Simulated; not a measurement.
# Mn2Rh2, HSE06: a self-consistent calculation at fixed positions

Program: an electronic-structure code (development build), plane waves with its own PAW datasets. The cell is strained, with displaced atoms. It was generated, and needn't be a real material.

## Input

Lengths are in Å, energies in eV and positions fractional. Keys for the starting density, mixing and convergence are left out.

```yaml
crystal:
  lattice:
    - [3.964362, 0.046346, 0.018529]
    - [0.046346, 3.975641, -0.019177]
    - [0.016784, -0.017372, 3.591868]
  atoms:
    - { symbol: Mn, position: [0.502749, 0.499762, 0.006982], spin: 4.5 }
    - { symbol: Rh, position: [0.947497, 0.47659, 0.528357], spin: 1.0 }
    - { symbol: Rh, position: [0.546873, 0.998544, 0.463438], spin: 1.0 }
    - { symbol: Mn, position: [0.941693, 0.999316, 0.003769], spin: 4.5 }
kpoints:
  mp_grid: { grid: [3, 3, 3], shift: [0, 0, 0] }
magnetization:
  spin_polarized: true
scf:
  occupations: { method: fermi_dirac }
hamiltonian:
  pseudopotentials: { kind: paw }
  xc: hse06
basis:
  ecutwfc: 420
```

## Result

The hybrid ran on the mesh above. Its free energy and density were then corrected to a 5×5×5 mesh, by adding the change that a PBE run showed between the two meshes.

- Free energy: -20606.2320 eV per cell, -5151.5580 eV per atom (its zero depends on the PAW datasets)
- Valence electrons: 64
- k-points at the start of the run: 14
- Spin: collinear
- Total spin moment of the cell: about -0.4 μB

Electrons near each atom are the smooth valence density's integral over a sphere (radii in Å: Mn 1.40, Rh 1.40). The spheres may overlap, only waves up to 11 Å⁻¹ are summed, and the values aren't ionic charges. The spin moments are the program's own, from other spheres that don't overlap.

| Atom | Electrons | Spin moment, μB |
|---|---|---|
| Mn 1 | 14.45 | -4.09 |
| Rh 2 | 16.57 | -0.16 |
| Rh 3 | 16.66 | -0.15 |
| Mn 4 | 14.62 | 3.88 |

Long-wave Fourier components of the smooth valence density, as its integral over the cell times exp(-iG·r), in electrons:

| h k l | d, Å | Re | Im |
|---|---|---|---|
| 0 1 0 | 3.975 | 0.15 | -1.76 |
| 1 0 0 | 3.963 | -0.92 | 12.5 |
| 0 0 1 | 3.592 | -1.25 | -1.40 |
| 1 1 0 | 2.840 | 0.36 | 1.65 |
| 1 -1 0 | 2.774 | -0.41 | 4.51 |
| 0 1 -1 | 2.678 | -0.27 | 5.06 |
| 1 0 1 | 2.674 | -0.45 | 1.76 |
| 0 1 1 | 2.652 | 0.28 | -2.38 |
| 1 0 -1 | 2.649 | -0.81 | -6.07 |
| 1 1 -1 | 2.228 | 28.8 | 4.32 |
| 1 1 1 | 2.228 | 31.3 | 4.19 |
| 1 -1 1 | 2.210 | 31.4 | 1.69 |
| 1 -1 -1 | 2.181 | 29.2 | 2.09 |
| 0 2 0 | 1.987 | 27.9 | 2.14 |

This state isn't known to be the ground state.
